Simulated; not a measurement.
# Fe6O8, r2SCAN: a self-consistent calculation at fixed positions

Program: an electronic-structure code (development build), plane waves with its own PAW datasets. The cell is disordered. It was generated, and needn't be a real material.

## Input

Lengths are in Å, energies in eV and positions fractional. Keys for the starting density, mixing and convergence are left out.

```yaml
crystal:
  lattice:
    - [6.049683, 0.671134, 0.222296]
    - [1.045497, 5.062252, 0.559208]
    - [0.315475, -0.185719, 5.365474]
  atoms:
    - { symbol: Fe, position: [0.321261, 0.987307, 0.529066] }
    - { symbol: Fe, position: [0.508293, 0.453475, 0.668222] }
    - { symbol: Fe, position: [0.44955, 0.051066, 0.00518] }
    - { symbol: Fe, position: [0.689922, 0.499859, 0.142901] }
    - { symbol: Fe, position: [0.06701, 0.66671, 0.427942] }
    - { symbol: Fe, position: [0.915343, 0.946756, 0.994656] }
    - { symbol: O, position: [0.869421, 0.278694, 0.48574] }
    - { symbol: O, position: [0.0814, 0.190635, 0.222499] }
    - { symbol: O, position: [0.397552, 0.344271, 0.309685] }
    - { symbol: O, position: [0.756669, 0.958352, 0.626835] }
    - { symbol: O, position: [0.861356, 0.531643, 0.755669] }
    - { symbol: O, position: [0.104657, 0.241871, 0.836728] }
    - { symbol: O, position: [0.101038, 0.497112, 0.046857] }
    - { symbol: O, position: [0.320654, 0.668221, 0.025406] }
kpoints:
  mp_grid: { grid: [3, 4, 4], shift: [0.0, 0.0, 0.0] }
magnetization:
  spin_polarized: false
scf:
  occupations: { method: fermi_dirac }
  lower_state_search: "off"
hamiltonian:
  pseudopotentials: { kind: paw }
  xc: r2scan
basis:
  ecutwfc: 500
```

## Result

- Free energy: -31422.8349 eV per cell, -2244.4882 eV per atom (its zero depends on the PAW datasets)
- Energy extrapolated to zero smearing: -31422.3907 eV per cell
- Valence electrons: 144
- k-points at the start of the run: 26
- Spin: not polarised

Electrons near each atom are the smooth valence density's integral over a sphere (radii in Å: Fe 1.40, O 0.95). The spheres may overlap, only waves up to 11 Å⁻¹ are summed, and the values aren't ionic charges.

| Atom | Electrons |
|---|---|
| Fe 1 | 15.09 |
| Fe 2 | 15.09 |
| Fe 3 | 15.14 |
| Fe 4 | 15.11 |
| Fe 5 | 15.08 |
| Fe 6 | 15.10 |
| O 7 | 5.37 |
| O 8 | 5.43 |
| O 9 | 5.49 |
| O 10 | 5.37 |
| O 11 | 5.38 |
| O 12 | 5.45 |
| O 13 | 5.42 |
| O 14 | 5.43 |

Long-wave Fourier components of the smooth valence density, as the integral over the cell of the density times exp(-iG·r), in electrons:

| h k l | d, Å | Re | Im |
|---|---|---|---|
| 1 0 0 | 5.776 | 0.19 | -5.71 |
| 0 0 1 | 5.346 | 6.69 | -1.72 |
| 0 1 0 | 4.933 | -3.59 | -3.60 |
| 1 1 0 | 4.489 | 2.08 | -1.23 |
| 1 0 1 | 4.063 | -3.33 | 2.97 |
| 1 0 -1 | 3.797 | 2.52 | 18.2 |
| 0 1 1 | 3.740 | 8.87 | 3.22 |
| 1 1 1 | 3.636 | -5.67 | 1.47 |
| 0 1 -1 | 3.521 | 5.20 | -8.32 |
| 1 -1 0 | 3.287 | 2.05 | -22.8 |
| 1 1 -1 | 3.268 | -3.40 | -1.51 |
| 2 1 0 | 2.910 | -1.39 | 25.2 |
| 2 0 0 | 2.888 | 15.3 | 12.3 |
| 1 -1 -1 | 2.802 | 15.5 | 3.92 |

This state isn't known to be the ground state. Spin polarisation was switched off, and a magnetic state may lie much lower.
